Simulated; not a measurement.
# C4CuLa2, a composed functional: a self-consistent calculation at fixed positions

Program: an electronic-structure code (development build), plane waves with its own PAW datasets. The cell is a known structure type with other elements put in, at an estimated volume. It was generated, and needn't be a real material.

## Input

Lengths are in Å, energies in eV and positions fractional. Keys for the starting density, mixing and convergence are left out.

```yaml
crystal:
  lattice:
    - [-2.676618, 2.698569, 0.0]
    - [2.676618, 0.0, 6.57056]
    - [2.676618, 2.698569, 0.0]
  atoms:
    - { symbol: C, position: [0.0, 0.0, 0.5] }
    - { symbol: C, position: [0.5, 0.0, 0.0] }
    - { symbol: C, position: [0.182, 0.364, 0.818] }
    - { symbol: C, position: [0.818, 0.636, 0.182] }
    - { symbol: Cu, position: [0.0, 0.0, 0.0] }
    - { symbol: La, position: [0.362, 0.724, 0.638] }
    - { symbol: La, position: [0.638, 0.276, 0.362] }
kpoints:
  mp_grid: { grid: [5, 3, 5], shift: [0.5, 0.0, 0.5] }
magnetization:
  spin_polarized: false
scf:
  occupations: { method: fermi_dirac, width: 0.0186 }
  lower_state_search: "off"
hamiltonian:
  pseudopotentials: { kind: paw }
  xc: { exchange: r2scan, correlation: pbesol }
basis:
  ecutwfc: 500
```

## Result

- Free energy: -20187.7056 eV per cell, -2883.9579 eV per atom (its zero depends on the PAW datasets)
- Energy extrapolated to zero smearing: -20187.6998 eV per cell
- Valence electrons: 57
- k-points at the start of the run: 24
- Spin: not polarised

Electrons near each atom are the smooth valence density's integral over a sphere (radii in Å: C 1.06, Cu 1.40, La 1.40). The spheres may overlap, only waves up to 11 Å⁻¹ are summed, and the values aren't ionic charges.

| Atom | Electrons |
|---|---|
| C 1 | 3.74 |
| C 2 | 3.74 |
| C 3 | 3.47 |
| C 4 | 3.47 |
| Cu 5 | 19.80 |
| La 6 | 8.43 |
| La 7 | 8.43 |

Long-wave Fourier components of the smooth valence density, as its integral over the cell times exp(-iG·r), in electrons:

| h k l | d, Å | Re | Im |
|---|---|---|---|
| 0 1 0 | 6.571 | 17.4 | 0.00 |
| 0 0 1 | 3.651 | 10.9 | 0.00 |
| 0 1 1 | 3.651 | 10.9 | 0.00 |
| 1 0 0 | 3.651 | 10.9 | 0.00 |
| 1 -1 0 | 3.651 | 10.9 | 0.00 |
| 0 2 0 | 3.285 | 10.7 | 0.00 |
| 0 1 -1 | 2.871 | 16.3 | 0.00 |
| 0 2 1 | 2.871 | 16.3 | 0.00 |
| 1 1 0 | 2.871 | 16.3 | 0.00 |
| 1 -2 0 | 2.871 | 16.3 | 0.00 |
| 1 0 1 | 2.699 | 20.2 | 0.00 |
| 1 -1 -1 | 2.677 | 20.0 | 0.00 |
| 1 1 1 | 2.496 | 6.21 | 0.00 |
| 1 -1 1 | 2.496 | 6.21 | 0.00 |

This state isn't known to be the ground state.
